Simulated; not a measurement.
# Nd4Rh2Sn2, PBE: a self-consistent calculation at fixed positions

Program: an electronic-structure code (development build), plane waves with its own PAW datasets. The cell is a known structure type with other elements put in, then strained and with its atoms displaced. It was generated, and needn't be a real material.

## Input

Lengths are in Å, energies in eV and positions fractional. Keys for the starting density, mixing and convergence are left out.

```yaml
crystal:
  lattice:
    - [5.176833, 0.007228, -0.025718]
    - [-2.582157, 4.495637, 0.021151]
    - [-0.051425, 0.019146, 10.359081]
  atoms:
    - { symbol: Nd, position: [0.346574, 0.683988, 0.582302] }
    - { symbol: Nd, position: [0.677156, 0.343667, 0.091148] }
    - { symbol: Nd, position: [0.338868, 0.668989, 0.923225] }
    - { symbol: Nd, position: [0.665941, 0.334815, 0.414434] }
    - { symbol: Rh, position: [0.991635, 0.006013, 0.258926] }
    - { symbol: Rh, position: [0.999752, 0.986925, 0.750849] }
    - { symbol: Sn, position: [0.304163, 0.658476, 0.246814] }
    - { symbol: Sn, position: [0.660524, 0.329739, 0.736223] }
kpoints:
  mp_grid: { grid: [4, 4, 2], shift: [0.0, 0.0, 0.5] }
magnetization:
  spin_polarized: false
scf:
  occupations: { method: fermi_dirac }
  lower_state_search: "off"
hamiltonian:
  pseudopotentials: { kind: paw }
  xc: pbe
basis:
  ecutwfc: 420
```

## Result

- Free energy: -54174.0249 eV per cell, -6771.7531 eV per atom (its zero depends on the PAW datasets)
- Energy extrapolated to zero smearing: -54172.7833 eV per cell
- Valence electrons: 118
- k-points at the start of the run: 16
- Spin: not polarised

Electrons near each atom are the smooth valence density's integral over a sphere (radii in Å: Nd 1.40, Rh 1.40, Sn 1.40). The spheres may overlap, only waves up to 11 Å⁻¹ are summed, and the values aren't ionic charges.

| Atom | Electrons |
|---|---|
| Nd 1 | 11.52 |
| Nd 2 | 11.53 |
| Nd 3 | 11.50 |
| Nd 4 | 11.54 |
| Rh 5 | 15.90 |
| Rh 6 | 15.89 |
| Sn 7 | 12.27 |
| Sn 8 | 12.24 |

Long-wave Fourier components of the smooth valence density, as its integral over the cell times exp(-iG·r), in electrons:

| h k l | d, Å | Re | Im |
|---|---|---|---|
| 0 0 1 | 10.359 | -1.74 | -1.26 |
| 0 0 2 | 5.179 | -31.1 | -1.38 |
| 0 1 0 | 4.499 | -2.07 | 1.12 |
| 1 0 0 | 4.493 | -1.22 | 0.60 |
| 1 -1 0 | 4.482 | -3.26 | -0.84 |
| 0 1 1 | 4.132 | -1.12 | 3.09 |
| 1 0 -1 | 4.132 | 2.66 | 1.03 |
| 1 -1 -1 | 4.129 | -3.81 | -0.29 |
| 0 1 -1 | 4.121 | -1.63 | -0.72 |
| 1 0 1 | 4.112 | -1.58 | -3.49 |
| 1 -1 1 | 4.098 | 3.55 | 3.07 |
| 0 0 3 | 3.453 | 3.58 | 0.15 |
| 1 -1 -2 | 3.407 | -19.7 | -1.28 |
| 1 0 -2 | 3.405 | -24.6 | -3.11 |

This state isn't known to be the ground state.
